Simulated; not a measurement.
# Ir2O4, r2SCAN +U: a self-consistent calculation at fixed positions

Program: an electronic-structure code (development build), plane waves with its own PAW datasets. The cell is a known structure type with other elements put in, at an estimated volume. It was generated, and needn't be a real material.

## Input

Lengths are in Å, energies in eV and positions fractional. Keys for the starting density, mixing and convergence are left out.

```yaml
crystal:
  lattice:
    - [4.62537326, 0.0, 0.0]
    - [0.0, 4.62537326, 0.0]
    - [0.0, 0.0, 3.04049687]
  atoms:
    - { symbol: Ir, position: [0.0, 0.0, 0.0], spin: 5.0 }
    - { symbol: Ir, position: [0.5, 0.5, 0.5], spin: 5.0 }
    - { symbol: O, position: [0.304, 0.304, 0.0] }
    - { symbol: O, position: [0.696, 0.696, 0.0] }
    - { symbol: O, position: [0.804, 0.196, 0.5] }
    - { symbol: O, position: [0.196, 0.804, 0.5] }
kpoints:
  mp_grid: { grid: [4, 4, 6], shift: [0.5, 0.5, 0.0] }
magnetization:
  spin_polarized: true
scf:
  occupations: { method: fermi_dirac }
hamiltonian:
  pseudopotentials: { kind: paw }
  xc: r2scan
  hubbard:
    projectors: all-electron-ortho-atomic
    sites: [{ species: Ir, l: d, u_eff: 1.1 }]
basis:
  ecutwfc: 500
```

## Result

- Free energy: -26165.2372 eV per cell, -4360.8729 eV per atom (its zero depends on the PAW datasets)
- Energy extrapolated to zero smearing: -26165.1904 eV per cell
- Valence electrons: 58
- k-points at the start of the run: 12
- Spin: collinear
- Total spin moment of the cell: about 0.7 μB

Electrons near each atom are the smooth valence density's integral over a sphere (radii in Å: Ir 1.40, O 0.95). The spheres may overlap, only waves up to 11 Å⁻¹ are summed, and the values aren't ionic charges. The spin moments are the program's own, from other spheres that don't overlap.

| Atom | Electrons | Spin moment, μB |
|---|---|---|
| Ir 1 | 16.54 | 0.14 |
| Ir 2 | 16.54 | 0.14 |
| O 3 | 5.79 | 0.07 |
| O 4 | 5.79 | 0.07 |
| O 5 | 5.79 | 0.07 |
| O 6 | 5.79 | 0.07 |

Long-wave Fourier components of the smooth valence density, as its integral over the cell times exp(-iG·r), in electrons:

| h k l | d, Å | Re | Im |
|---|---|---|---|
| 1 1 0 | 3.271 | 23.1 | 0.00 |
| 1 -1 0 | 3.271 | 23.1 | 0.00 |
| 0 1 1 | 2.541 | 11.2 | 0.00 |
| 0 1 -1 | 2.541 | 11.2 | 0.00 |
| 1 0 1 | 2.541 | 11.2 | 0.00 |
| 1 0 -1 | 2.541 | 11.2 | 0.00 |
| 0 2 0 | 2.313 | 3.48 | 0.00 |
| 2 0 0 | 2.313 | 3.48 | 0.00 |
| 1 1 1 | 2.227 | -12.1 | 0.00 |
| 1 1 -1 | 2.227 | -12.1 | 0.00 |
| 1 -1 1 | 2.227 | 12.1 | 0.00 |
| 1 -1 -1 | 2.227 | 12.1 | 0.00 |
| 1 2 0 | 2.068 | 7.49 | 0.00 |
| 1 -2 0 | 2.068 | -7.49 | 0.00 |

This state isn't known to be the ground state.
